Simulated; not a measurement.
# Hf2Si2Se2, a composed functional: a self-consistent calculation at fixed positions

Program: an electronic-structure code (development build), plane waves with its own PAW datasets. The cell is strained, with displaced atoms. It was generated, and needn't be a real material.

## Input

Lengths are in Å, energies in eV and positions fractional. Keys for the starting density, mixing and convergence are left out.

```yaml
crystal:
  lattice:
    - [3.649634, 9.1e-05, 0.000171]
    - [9.1e-05, 3.642732, -0.000714]
    - [0.000392, -0.001637, 8.352151]
  atoms:
    - { symbol: Hf, position: [0.974023, 0.476224, 0.250587] }
    - { symbol: Hf, position: [0.504749, 0.985835, 0.719029] }
    - { symbol: Si, position: [0.023785, 0.969688, 0.983419] }
    - { symbol: Si, position: [0.541377, 0.487609, 0.021223] }
    - { symbol: Se, position: [0.015722, 0.479777, 0.615291] }
    - { symbol: Se, position: [0.47781, 0.999138, 0.383341] }
kpoints:
  mp_grid: { grid: [5, 5, 2], shift: [0.0, 0.0, 0.5] }
magnetization:
  spin_polarized: false
scf:
  occupations: { method: fermi_dirac }
  lower_state_search: "off"
hamiltonian:
  pseudopotentials: { kind: paw }
  xc: { exchange: { slater: 0.16, rpbe: 0.84 }, correlation: lda }
basis:
  ecutwfc: 420
```

## Result

- Free energy: -43807.2784 eV per cell, -7301.2131 eV per atom (its zero depends on the PAW datasets)
- Energy extrapolated to zero smearing: -43807.2467 eV per cell
- Valence electrons: 92
- k-points at the start of the run: 25
- Spin: not polarised

Electrons near each atom are the smooth valence density's integral over a sphere (radii in Å: Hf 1.40, Si 1.40, Se 1.40). The spheres may overlap, only waves up to 11 Å⁻¹ are summed, and the values aren't ionic charges.

| Atom | Electrons |
|---|---|
| Hf 1 | 24.05 |
| Hf 2 | 23.98 |
| Si 3 | 3.48 |
| Si 4 | 3.56 |
| Se 5 | 15.33 |
| Se 6 | 15.28 |

Long-wave Fourier components of the smooth valence density, as its integral over the cell times exp(-iG·r), in electrons:

| h k l | d, Å | Re | Im |
|---|---|---|---|
| 0 0 1 | 8.352 | -20.5 | -0.67 |
| 0 0 2 | 4.176 | -32.7 | -7.79 |
| 1 0 0 | 3.650 | -0.12 | 1.06 |
| 0 1 0 | 3.643 | 0.17 | -2.47 |
| 1 0 1 | 3.344 | 5.72 | -18.6 |
| 1 0 -1 | 3.344 | 1.21 | 22.9 |
| 0 1 -1 | 3.340 | -0.13 | -20.5 |
| 0 1 1 | 3.338 | -6.96 | 22.3 |
| 0 0 3 | 2.784 | 22.7 | 2.74 |
| 1 0 2 | 2.748 | -0.09 | -17.0 |
| 1 0 -2 | 2.748 | -1.50 | 10.4 |
| 0 1 -2 | 2.746 | 1.77 | -13.6 |
| 0 1 2 | 2.745 | 0.10 | 15.6 |
| 1 1 0 | 2.578 | -48.6 | -7.53 |

This state isn't known to be the ground state.
